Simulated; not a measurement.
# O6Ti2Hg2, PBE +U: a self-consistent calculation at fixed positions

Program: an electronic-structure code (development build), plane waves with its own PAW datasets. The cell is strained, with displaced atoms. It was generated, and needn't be a real material.

## Input

Lengths are in Å, energies in eV and positions fractional. Keys for the starting density, mixing and convergence are left out.

```yaml
crystal:
  lattice:
    - [2.556735, 4.416003, 0.005443]
    - [-2.727389, 4.51453, 0.059145]
    - [-2.715784, 1.569124, 4.390556]
  atoms:
    - { symbol: O, position: [0.653002, 0.112005, 0.743967] }
    - { symbol: O, position: [0.277414, 0.911873, 0.734095] }
    - { symbol: O, position: [0.834106, 0.513247, 0.73596] }
    - { symbol: O, position: [0.750479, 0.077462, 0.263197] }
    - { symbol: O, position: [0.353339, 0.892165, 0.231396] }
    - { symbol: O, position: [0.164487, 0.485021, 0.24928] }
    - { symbol: Ti, position: [0.007772, 0.958297, 0.023694] }
    - { symbol: Ti, position: [0.51855, 0.033537, 0.514065] }
    - { symbol: Hg, position: [0.269856, 0.496837, 0.730022] }
    - { symbol: Hg, position: [0.767289, 0.50596, 0.268445] }
kpoints:
  mp_grid: { grid: [4, 5, 4], shift: [0.5, 0.5, 0.5] }
magnetization:
  spin_polarized: true
scf:
  occupations: { method: fermi_dirac, width: 0.0398 }
hamiltonian:
  pseudopotentials: { kind: paw }
  xc: pbe
  hubbard:
    projectors: all-electron-ortho-atomic
    sites: [{ species: Ti, l: d, u_eff: 1.33 }]
basis:
  ecutwfc: 420
```

## Result

- Free energy: -36028.6191 eV per cell, -3602.8619 eV per atom (its zero depends on the PAW datasets)
- Energy extrapolated to zero smearing: -36028.6191 eV per cell
- Valence electrons: 100
- k-points at the start of the run: 40
- Spin: collinear, with every site's spin moment under 0.01 μB

Electrons near each atom are the smooth valence density's integral over a sphere (radii in Å: O 0.95, Ti 1.40, Hg 1.40). The spheres may overlap, only waves up to 11 Å⁻¹ are summed, and the values aren't ionic charges.

| Atom | Electrons |
|---|---|
| O 1 | 5.95 |
| O 2 | 5.76 |
| O 3 | 5.70 |
| O 4 | 5.80 |
| O 5 | 5.75 |
| O 6 | 5.93 |
| Ti 7 | 12.26 |
| Ti 8 | 13.16 |
| Hg 9 | 18.78 |
| Hg 10 | 18.88 |

Long-wave Fourier components of the smooth valence density, as its integral over the cell times exp(-iG·r), in electrons:

| h k l | d, Å | Re | Im |
|---|---|---|---|
| 0 1 1 | 4.391 | 5.44 | 3.74 |
| 0 0 1 | 4.352 | -4.84 | -0.50 |
| 1 0 0 | 4.217 | -1.95 | 0.85 |
| 1 1 0 | 4.205 | -1.44 | 4.36 |
| 0 1 0 | 3.728 | -6.38 | 0.85 |
| 1 1 1 | 3.708 | -5.45 | 0.17 |
| 1 0 -1 | 3.707 | -5.58 | 3.85 |
| 0 1 2 | 2.698 | 30.5 | -3.09 |
| 1 -1 -1 | 2.640 | 22.9 | -1.33 |
| 1 2 1 | 2.635 | 25.0 | -5.18 |
| 1 0 1 | 2.624 | 28.5 | -6.45 |
| 1 1 -1 | 2.617 | 27.9 | -2.26 |
| 2 1 0 | 2.551 | 21.8 | -5.41 |
| 1 -1 -2 | 2.278 | 10.6 | -3.21 |

This state isn't known to be the ground state.
